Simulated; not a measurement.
# Rb4Sc4S8, PBE: a self-consistent calculation at fixed positions

Program: an electronic-structure code (development build), plane waves with its own PAW datasets. The cell is disordered. It was generated, and needn't be a real material.

## Input

Lengths are in Å, energies in eV and positions fractional. Keys for the starting density, mixing and convergence are left out.

```yaml
crystal:
  lattice:
    - [8.200634, 0.068613, -0.072303]
    - [0.030474, 7.674538, -0.515847]
    - [-0.914045, -0.640904, 6.241385]
  atoms:
    - { symbol: Rb, position: [0.819124, 0.320984, 0.798744] }
    - { symbol: Rb, position: [0.068025, 0.980327, 0.030346] }
    - { symbol: Rb, position: [0.343754, 0.499036, 0.953025] }
    - { symbol: Rb, position: [0.505696, 0.067429, 0.037652] }
    - { symbol: Sc, position: [0.021858, 0.602251, 0.218362] }
    - { symbol: Sc, position: [0.576363, 0.977282, 0.533787] }
    - { symbol: Sc, position: [0.151752, 0.196454, 0.542857] }
    - { symbol: Sc, position: [0.487286, 0.401407, 0.44643] }
    - { symbol: S, position: [0.771684, 0.752441, 0.992087] }
    - { symbol: S, position: [0.693344, 0.551156, 0.204338] }
    - { symbol: S, position: [0.822299, 0.763165, 0.64509] }
    - { symbol: S, position: [0.853447, 0.289265, 0.333001] }
    - { symbol: S, position: [0.066102, 0.864189, 0.558453] }
    - { symbol: S, position: [0.548129, 0.700367, 0.727519] }
    - { symbol: S, position: [0.835943, 0.919124, 0.327788] }
    - { symbol: S, position: [0.283426, 0.821554, 0.36888] }
kpoints:
  mp_grid: { grid: [3, 3, 3], shift: [0.0, 0.5, 0.0] }
magnetization:
  spin_polarized: false
scf:
  occupations: { method: fermi_dirac }
  lower_state_search: "off"
hamiltonian:
  pseudopotentials: { kind: paw }
  xc: pbe
basis:
  ecutwfc: 420
```

## Result

- Free energy: -28829.0598 eV per cell, -1801.8162 eV per atom (its zero depends on the PAW datasets)
- Energy extrapolated to zero smearing: -28828.8412 eV per cell
- Valence electrons: 128
- k-points at the start of the run: 14
- Spin: not polarised

Electrons near each atom are the smooth valence density's integral over a sphere (radii in Å: Rb 1.40, Sc 1.40, S 1.32). The spheres may overlap, only waves up to 11 Å⁻¹ are summed, and the values aren't ionic charges.

| Atom | Electrons |
|---|---|
| Rb 1 | 7.54 |
| Rb 2 | 7.58 |
| Rb 3 | 7.54 |
| Rb 4 | 7.52 |
| Sc 5 | 9.46 |
| Sc 6 | 9.50 |
| Sc 7 | 9.37 |
| Sc 8 | 9.38 |
| S 9 | 5.55 |
| S 10 | 5.34 |
| S 11 | 5.43 |
| S 12 | 5.25 |
| S 13 | 5.53 |
| S 14 | 5.44 |
| S 15 | 5.49 |
| S 16 | 5.37 |

Long-wave Fourier components of the smooth valence density, as its integral over the cell times exp(-iG·r), in electrons:

| h k l | d, Å | Re | Im |
|---|---|---|---|
| 1 0 0 | 8.103 | 0.94 | 10.2 |
| 0 1 0 | 7.583 | 3.64 | 6.45 |
| 0 0 1 | 6.177 | -12.3 | -8.26 |
| 1 -1 0 | 5.573 | 8.99 | -5.32 |
| 1 1 0 | 5.501 | -2.00 | 2.76 |
| 1 0 -1 | 5.322 | 4.97 | 9.18 |
| 0 1 -1 | 5.238 | -11.2 | 1.05 |
| 1 1 -1 | 4.664 | -7.61 | 3.71 |
| 1 0 1 | 4.584 | 1.99 | -5.54 |
| 0 1 1 | 4.439 | -3.34 | 9.92 |
| 1 -1 1 | 4.174 | -14.0 | 4.78 |
| 1 -1 -1 | 4.103 | 6.19 | -9.76 |
| 2 0 0 | 4.052 | 11.0 | -4.37 |
| 0 2 0 | 3.791 | 5.17 | 6.52 |

This state isn't known to be the ground state.
